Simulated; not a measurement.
# Co2Se4, a composed functional: a self-consistent calculation at fixed positions

Program: an electronic-structure code (development build), plane waves with its own PAW datasets. The cell is a known structure type with other elements put in, then strained and with its atoms displaced. It was generated, and needn't be a real material.

## Input

Lengths are in Å, energies in eV and positions fractional. Keys for the starting density, mixing and convergence are left out.

```yaml
crystal:
  lattice:
    - [4.870556, 0.190696, -0.036409]
    - [0.229479, 5.698897, -0.039898]
    - [-0.027145, -0.024719, 3.554885]
  atoms:
    - { symbol: Co, position: [0.994441, 0.019652, 0.000187] }
    - { symbol: Co, position: [0.509834, 0.488146, 0.499376] }
    - { symbol: Se, position: [0.215167, 0.374041, 0.996591] }
    - { symbol: Se, position: [0.793226, 0.618561, 0.010235] }
    - { symbol: Se, position: [0.731302, 0.133399, 0.471753] }
    - { symbol: Se, position: [0.282363, 0.878574, 0.510146] }
kpoints:
  mp_grid: { grid: [4, 3, 5], shift: [0.0, 0.0, 0.5] }
magnetization:
  spin_polarized: false
scf:
  occupations: { method: fermi_dirac }
  lower_state_search: "off"
hamiltonian:
  pseudopotentials: { kind: paw }
  xc:
    exchange: { pbe: { weight: 1.0, kappa: 0.707, mu: 0.1102 } }
    correlation: lda
basis:
  ecutwfc: 420
```

## Result

- Free energy: -32016.1196 eV per cell, -5336.0199 eV per atom (its zero depends on the PAW datasets)
- Energy extrapolated to zero smearing: -32016.0457 eV per cell
- Valence electrons: 98
- k-points at the start of the run: 31
- Spin: not polarised

Electrons near each atom are the smooth valence density's integral over a sphere (radii in Å: Co 1.39, Se 1.40). The spheres may overlap, only waves up to 11 Å⁻¹ are summed, and the values aren't ionic charges.

| Atom | Electrons |
|---|---|
| Co 1 | 17.27 |
| Co 2 | 17.17 |
| Se 3 | 15.20 |
| Se 4 | 15.13 |
| Se 5 | 15.35 |
| Se 6 | 15.13 |

Long-wave Fourier components of the smooth valence density, as the integral over the cell of the density times exp(-iG·r), in electrons:

| h k l | d, Å | Re | Im |
|---|---|---|---|
| 0 1 0 | 5.685 | -0.69 | -4.26 |
| 1 0 0 | 4.859 | 2.25 | 1.46 |
| 1 1 0 | 3.847 | 21.8 | -2.20 |
| 1 -1 0 | 3.557 | 19.3 | -0.21 |
| 0 0 1 | 3.554 | 0.12 | -1.93 |
| 0 1 -1 | 3.032 | -4.16 | -0.14 |
| 0 1 1 | 2.996 | -6.63 | -0.94 |
| 1 0 -1 | 2.888 | 29.9 | -0.46 |
| 1 0 1 | 2.849 | 36.4 | -0.50 |
| 0 2 0 | 2.843 | 24.2 | -1.09 |
| 1 1 -1 | 2.637 | -29.9 | 0.44 |
| 1 1 1 | 2.585 | -26.7 | -0.62 |
| 1 2 0 | 2.543 | 37.7 | -5.35 |
| 1 -1 -1 | 2.517 | 24.5 | 2.29 |

This state isn't known to be the ground state. Spin polarisation was switched off, and a magnetic state may lie much lower.
